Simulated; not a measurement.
# Mo6Sn2, a composed functional: a self-consistent calculation at fixed positions

Program: an electronic-structure code (development build), plane waves with its own PAW datasets. The cell is strained, with displaced atoms. It was generated, and needn't be a real material.

## Input

Lengths are in Å, energies in eV and positions fractional. Keys for the starting density, mixing and convergence are left out.

```yaml
crystal:
  lattice:
    - [4.934472, -0.009434, -0.000233]
    - [-0.009434, 4.961487, 0.01025]
    - [-0.000233, 0.01025, 4.946026]
  atoms:
    - { symbol: Mo, position: [0.273693, 0.981641, 0.511229] }
    - { symbol: Mo, position: [0.509991, 0.73878, 0.982388] }
    - { symbol: Mo, position: [0.769576, 0.018315, 0.491183] }
    - { symbol: Mo, position: [0.493089, 0.242653, 0.025123] }
    - { symbol: Mo, position: [0.985063, 0.484118, 0.717358] }
    - { symbol: Mo, position: [0.002532, 0.487136, 0.240599] }
    - { symbol: Sn, position: [0.972647, 0.025288, 0.998732] }
    - { symbol: Sn, position: [0.463345, 0.471061, 0.497992] }
kpoints:
  mp_grid: { grid: [4, 4, 4], shift: [0.0, 0.0, 0.5] }
magnetization:
  spin_polarized: false
scf:
  occupations: { method: cold, width: 0.0126 }
  lower_state_search: "off"
hamiltonian:
  pseudopotentials: { kind: paw }
  xc:
    exchange: { pbe: { weight: 1.0, kappa: 1.165, mu: 0.1767 } }
    correlation: lda
basis:
  ecutwfc: 420
```

## Result

- Free energy: -41949.5217 eV per cell, -5243.6902 eV per atom (its zero depends on the PAW datasets)
- Energy extrapolated to zero smearing: -41949.5217 eV per cell
- Valence electrons: 112
- k-points at the start of the run: 32
- Spin: not polarised

Electrons near each atom are the smooth valence density's integral over a sphere (radii in Å: Mo 1.40, Sn 1.40). The spheres may overlap, only waves up to 11 Å⁻¹ are summed, and the values aren't ionic charges.

| Atom | Electrons |
|---|---|
| Mo 1 | 13.12 |
| Mo 2 | 13.02 |
| Mo 3 | 13.15 |
| Mo 4 | 13.17 |
| Mo 5 | 13.16 |
| Mo 6 | 13.17 |
| Sn 7 | 12.99 |
| Sn 8 | 13.05 |

Long-wave Fourier components of the smooth valence density, as its integral over the cell times exp(-iG·r), in electrons:

| h k l | d, Å | Re | Im |
|---|---|---|---|
| 0 1 0 | 4.961 | -0.28 | -5.84 |
| 0 0 1 | 4.946 | -1.78 | -0.63 |
| 1 0 0 | 4.934 | -0.18 | 0.48 |
| 0 1 1 | 3.510 | -0.97 | 0.77 |
| 1 -1 0 | 3.505 | -1.11 | 4.64 |
| 0 1 -1 | 3.496 | 3.88 | 0.01 |
| 1 0 -1 | 3.493 | -0.76 | 3.42 |
| 1 0 1 | 3.493 | -0.78 | 3.91 |
| 1 1 0 | 3.492 | 0.99 | 1.23 |
| 1 -1 -1 | 2.864 | 3.96 | 1.86 |
| 1 1 1 | 2.857 | 3.51 | -2.42 |
| 1 -1 1 | 2.856 | 3.12 | 1.95 |
| 1 1 -1 | 2.849 | -4.21 | -2.88 |
| 0 2 0 | 2.481 | 24.8 | 1.10 |

This state isn't known to be the ground state.
